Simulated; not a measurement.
# Ge4Ag2Fe4, a composed functional: a self-consistent calculation at fixed positions

Program: an electronic-structure code (development build), plane waves with its own PAW datasets. The cell is a known structure type with other elements put in, then strained and with its atoms displaced. It was generated, and needn't be a real material.

## Input

Lengths are in Å, energies in eV and positions fractional. Keys for the starting density, mixing and convergence are left out.

```yaml
crystal:
  lattice:
    - [5.021185, -0.034418, 0.002893]
    - [-0.027448, 4.017372, 0.026171]
    - [0.003939, 0.044676, 6.864739]
  atoms:
    - { symbol: Ge, position: [0.281287, 0.44366, 0.83637] }
    - { symbol: Ge, position: [0.706824, 0.48016, 0.174982] }
    - { symbol: Ag, position: [0.000513, 0.984537, 0.018253] }
    - { symbol: Ag, position: [0.554619, 0.045279, 0.982578] }
    - { symbol: Fe, position: [0.297583, 0.532926, 0.15061] }
    - { symbol: Fe, position: [0.727067, 0.525437, 0.886942] }
    - { symbol: Fe, position: [0.001138, 0.496911, 0.491214] }
    - { symbol: Fe, position: [0.530551, 0.592796, 0.470219] }
    - { symbol: Ge, position: [0.286288, 0.003384, 0.376719] }
    - { symbol: Ge, position: [0.761534, 0.00945, 0.64089] }
kpoints:
  mp_grid: { grid: [4, 5, 3], shift: [0.0, 0.5, 0.0] }
magnetization:
  spin_polarized: false
scf:
  occupations: { method: fermi_dirac }
  lower_state_search: "off"
hamiltonian:
  pseudopotentials: { kind: paw }
  xc: { exchange: { rpw86: 0.22, rpbe: 0.78 }, correlation: vwn5 }
basis:
  ecutwfc: 420
```

## Result

- Free energy: -50751.2215 eV per cell, -5075.1221 eV per atom (its zero depends on the PAW datasets)
- Energy extrapolated to zero smearing: -50751.0696 eV per cell
- Valence electrons: 158
- k-points at the start of the run: 31
- Spin: not polarised

Electrons near each atom are the smooth valence density's integral over a sphere (radii in Å: Ge 1.40, Ag 1.40, Fe 1.40). The spheres may overlap, only waves up to 11 Å⁻¹ are summed, and the values aren't ionic charges.

| Atom | Electrons |
|---|---|
| Ge 1 | 13.42 |
| Ge 2 | 14.25 |
| Ag 3 | 18.66 |
| Ag 4 | 19.12 |
| Fe 5 | 16.52 |
| Fe 6 | 16.90 |
| Fe 7 | 15.79 |
| Fe 8 | 16.22 |
| Ge 9 | 13.26 |
| Ge 10 | 13.13 |

Long-wave Fourier components of the smooth valence density, as its integral over the cell times exp(-iG·r), in electrons:

| h k l | d, Å | Re | Im |
|---|---|---|---|
| 0 0 1 | 6.864 | 20.2 | -5.58 |
| 1 0 0 | 5.021 | -12.4 | 8.55 |
| 1 0 1 | 4.055 | -20.7 | 8.67 |
| 1 0 -1 | 4.050 | 11.7 | 1.52 |
| 0 1 0 | 4.017 | -20.3 | 3.02 |
| 0 1 1 | 3.487 | 14.1 | -1.97 |
| 0 1 -1 | 3.447 | 4.19 | -13.9 |
| 0 0 2 | 3.432 | 35.9 | 7.25 |
| 1 -1 0 | 3.158 | 8.60 | 3.70 |
| 1 1 0 | 3.116 | 5.81 | -0.31 |
| 1 -1 -1 | 2.879 | 21.1 | -7.92 |
| 1 -1 1 | 2.858 | -3.65 | -4.44 |
| 1 1 1 | 2.849 | -5.77 | 5.03 |
| 1 0 2 | 2.835 | 15.4 | -1.02 |

This state isn't known to be the ground state.
